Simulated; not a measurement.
# Cs2Sb2F12, r2SCAN: a self-consistent calculation at fixed positions

Program: an electronic-structure code (development build), plane waves with its own PAW datasets. The cell is disordered. It was generated, and needn't be a real material.

## Input

Lengths are in Å, energies in eV and positions fractional. Keys for the starting density, mixing and convergence are left out.

```yaml
crystal:
  lattice:
    - [6.926419, 0.32959, -0.223234]
    - [1.0494, 6.456058, 1.045028]
    - [-0.609123, -1.19905, 7.177309]
  atoms:
    - { symbol: Cs, position: [0.933104, 0.495557, 0.582768] }
    - { symbol: Cs, position: [0.836488, 0.032614, 0.097848] }
    - { symbol: Sb, position: [0.45388, 0.492793, 0.233635] }
    - { symbol: Sb, position: [0.649593, 0.054768, 0.578736] }
    - { symbol: F, position: [0.148126, 0.338244, 0.217103] }
    - { symbol: F, position: [0.349032, 0.00143, 0.88235] }
    - { symbol: F, position: [0.406564, 0.391061, 0.553237] }
    - { symbol: F, position: [0.357693, 0.137315, 0.124866] }
    - { symbol: F, position: [0.240236, 0.879975, 0.607078] }
    - { symbol: F, position: [0.165439, 0.803366, 0.839193] }
    - { symbol: F, position: [0.586411, 0.786546, 0.792597] }
    - { symbol: F, position: [0.776565, 0.557851, 0.127673] }
    - { symbol: F, position: [0.195102, 0.753188, 0.369028] }
    - { symbol: F, position: [0.105193, 0.575509, 0.009485] }
    - { symbol: F, position: [0.304063, 0.835123, 0.082345] }
    - { symbol: F, position: [0.46507, 0.778412, 0.464196] }
kpoints:
  mp_grid: { grid: [3, 3, 3], shift: [0.0, 0.0, 0.5] }
magnetization:
  spin_polarized: false
scf:
  occupations: { method: fermi_dirac }
  lower_state_search: "off"
hamiltonian:
  pseudopotentials: { kind: paw }
  xc: r2scan
basis:
  ecutwfc: 500
```

## Result

- Free energy: -34065.1517 eV per cell, -2129.0720 eV per atom (its zero depends on the PAW datasets)
- Energy extrapolated to zero smearing: -34064.9931 eV per cell
- Valence electrons: 132
- k-points at the start of the run: 14
- Spin: not polarised

Electrons near each atom are the smooth valence density's integral over a sphere (radii in Å: Cs 1.40, Sb 1.40, F 0.96). The spheres may overlap, only waves up to 11 Å⁻¹ are summed, and the values aren't ionic charges.

| Atom | Electrons |
|---|---|
| Cs 1 | 6.66 |
| Cs 2 | 6.66 |
| Sb 3 | 12.37 |
| Sb 4 | 12.50 |
| F 5 | 6.54 |
| F 6 | 6.44 |
| F 7 | 6.58 |
| F 8 | 6.49 |
| F 9 | 6.45 |
| F 10 | 6.43 |
| F 11 | 6.54 |
| F 12 | 6.60 |
| F 13 | 6.56 |
| F 14 | 6.50 |
| F 15 | 6.52 |
| F 16 | 6.58 |

Long-wave Fourier components of the smooth valence density, as its integral over the cell times exp(-iG·r), in electrons:

| h k l | d, Å | Re | Im |
|---|---|---|---|
| 0 0 1 | 7.247 | 0.69 | -10.7 |
| 1 0 0 | 6.748 | -21.7 | -25.0 |
| 0 1 0 | 6.491 | 2.32 | 20.6 |
| 1 0 -1 | 5.268 | 19.8 | -8.85 |
| 1 1 0 | 5.225 | 2.37 | 0.11 |
| 0 1 1 | 4.851 | -9.99 | 24.4 |
| 0 1 -1 | 4.819 | 9.79 | -20.2 |
| 1 0 1 | 4.664 | 3.79 | -7.08 |
| 1 1 -1 | 4.429 | -9.43 | -0.70 |
| 1 -1 0 | 4.273 | -20.5 | -0.71 |
| 1 1 1 | 4.070 | -4.74 | -15.2 |
| 1 -1 -1 | 3.819 | -0.13 | 5.24 |
| 0 0 2 | 3.623 | 6.01 | -24.5 |
| 1 -1 1 | 3.557 | 6.18 | -27.0 |

This state isn't known to be the ground state.
